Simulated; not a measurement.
# Au8Mg4, PBE with spin-orbit coupling: a self-consistent calculation at fixed positions

Program: an electronic-structure code (development build), plane waves with its own PAW datasets. The cell is a known structure type with other elements put in, at an estimated volume. It was generated, and needn't be a real material.

## Input

Lengths are in Å, energies in eV and positions fractional. Keys for the starting density, mixing and convergence are left out.

```yaml
crystal:
  lattice:
    - [5.91469, 0.0, 0.0]
    - [0.0, 6.403151, 0.0]
    - [-0.898275, 0.0, 6.039324]
  atoms:
    - { symbol: Au, position: [0.401, 0.109, 0.216] }
    - { symbol: Au, position: [0.599, 0.609, 0.284] }
    - { symbol: Au, position: [0.599, 0.891, 0.784] }
    - { symbol: Au, position: [0.401, 0.391, 0.716] }
    - { symbol: Mg, position: [0.214, 0.447, 0.305] }
    - { symbol: Mg, position: [0.786, 0.947, 0.195] }
    - { symbol: Mg, position: [0.786, 0.553, 0.695] }
    - { symbol: Mg, position: [0.214, 0.053, 0.805] }
    - { symbol: Au, position: [0.923, 0.27, 0.005] }
    - { symbol: Au, position: [0.077, 0.77, 0.495] }
    - { symbol: Au, position: [0.077, 0.73, 0.995] }
    - { symbol: Au, position: [0.923, 0.23, 0.505] }
kpoints:
  mp_grid: { grid: [3, 3, 3], shift: [0.5, 0.0, 0.5] }
magnetization:
  noncollinear: true
  spin_orbit: true
scf:
  occupations: { method: fermi_dirac }
hamiltonian:
  pseudopotentials: { kind: paw_fr }
  xc: pbe
basis:
  ecutwfc: 420
```

## Result

- Free energy: -113190.0921 eV per cell, -9432.5077 eV per atom (its zero depends on the PAW datasets)
- Energy extrapolated to zero smearing: -113190.0254 eV per cell
- Valence electrons: 192
- k-points at the start of the run: 10
- Spin: spinor wavefunctions, with every site's spin moment under 0.01 μB

Electrons near each atom are the smooth valence density's integral over a sphere (radii in Å: Au 1.40, Mg 1.40). The spheres may overlap, only waves up to 11 Å⁻¹ are summed, and the values aren't ionic charges.

| Atom | Electrons |
|---|---|
| Au 1 | 17.80 |
| Au 2 | 17.80 |
| Au 3 | 17.80 |
| Au 4 | 17.80 |
| Mg 5 | 9.49 |
| Mg 6 | 9.49 |
| Mg 7 | 9.49 |
| Mg 8 | 9.49 |
| Au 9 | 17.87 |
| Au 10 | 17.87 |
| Au 11 | 17.87 |
| Au 12 | 17.87 |

Long-wave Fourier components of the smooth valence density, as its integral over the cell times exp(-iG·r), in electrons:

| h k l | d, Å | Re | Im |
|---|---|---|---|
| 1 0 0 | 5.850 | 12.7 | 0.00 |
| 0 1 1 | 4.393 | 12.9 | 0.00 |
| 0 1 -1 | 4.393 | 12.9 | 0.00 |
| 1 1 0 | 4.319 | -4.95 | 0.00 |
| 1 -1 0 | 4.319 | 4.95 | 0.00 |
| 1 1 -1 | 3.709 | -13.8 | 0.00 |
| 1 -1 -1 | 3.709 | -13.8 | 0.00 |
| 1 1 1 | 3.345 | -7.26 | 0.00 |
| 1 -1 1 | 3.345 | -7.26 | 0.00 |
| 0 2 0 | 3.202 | -15.2 | 0.00 |
| 0 0 2 | 3.020 | -17.8 | 0.00 |
| 2 0 0 | 2.925 | 15.5 | 0.00 |
| 1 0 -2 | 2.860 | 60.1 | 0.00 |
| 0 2 1 | 2.829 | -26.0 | 0.00 |

This state isn't known to be the ground state.
